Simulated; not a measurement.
# Sr2Mo2, BLYP: a self-consistent calculation at fixed positions

Program: an electronic-structure code (development build), plane waves with its own PAW datasets. The cell is a known structure type with other elements put in, at an estimated volume. It was generated, and needn't be a real material.

## Input

Lengths are in Å, energies in eV and positions fractional. Keys for the starting density, mixing and convergence are left out.

```yaml
crystal:
  lattice:
    - [4.75601009, 0.0, 0.0]
    - [2.37800555, -5.66979224, 0.0]
    - [0.0, 0.0, -4.24572887]
  atoms:
    - { symbol: Sr, position: [0.132, 0.736, 0.75] }
    - { symbol: Sr, position: [0.868, 0.264, 0.25] }
    - { symbol: Mo, position: [0.422, 0.156, 0.75] }
    - { symbol: Mo, position: [0.578, 0.844, 0.25] }
kpoints:
  mp_grid: { grid: [4, 3, 4], shift: [0.5, 0.5, 0.5] }
magnetization:
  spin_polarized: false
scf:
  occupations: { method: fermi_dirac }
  lower_state_search: "off"
hamiltonian:
  pseudopotentials: { kind: paw }
  xc: blyp
basis:
  ecutwfc: 420
```

## Result

- Free energy: -17047.8303 eV per cell, -4261.9576 eV per atom (its zero depends on the PAW datasets)
- Energy extrapolated to zero smearing: -17047.7512 eV per cell
- Valence electrons: 48
- k-points at the start of the run: 12
- Spin: not polarised

Electrons near each atom are the smooth valence density's integral over a sphere (radii in Å: Sr 1.40, Mo 1.40). The spheres may overlap, only waves up to 11 Å⁻¹ are summed, and the values aren't ionic charges.

| Atom | Electrons |
|---|---|
| Sr 1 | 8.16 |
| Sr 2 | 8.16 |
| Mo 3 | 12.53 |
| Mo 4 | 12.53 |

Long-wave Fourier components of the smooth valence density, as its integral over the cell times exp(-iG·r), in electrons:

| h k l | d, Å | Re | Im |
|---|---|---|---|
| 0 1 0 | 5.670 | 11.9 | 0.00 |
| 1 0 0 | 4.386 | -9.46 | 0.00 |
| 1 1 0 | 4.386 | -9.46 | 0.00 |
| 0 1 1 | 3.398 | 3.82 | 0.00 |
| 0 1 -1 | 3.398 | -3.82 | 0.00 |
| 1 0 1 | 3.050 | 14.3 | 0.00 |
| 1 0 -1 | 3.050 | -14.3 | 0.00 |
| 1 1 1 | 3.050 | -14.3 | 0.00 |
| 1 1 -1 | 3.050 | 14.3 | 0.00 |
| 1 -1 0 | 2.959 | -8.97 | 0.00 |
| 1 2 0 | 2.959 | -8.97 | 0.00 |
| 0 2 0 | 2.835 | -13.8 | 0.00 |
| 1 -1 1 | 2.428 | 16.0 | 0.00 |
| 1 -1 -1 | 2.428 | -16.0 | 0.00 |

This state isn't known to be the ground state.
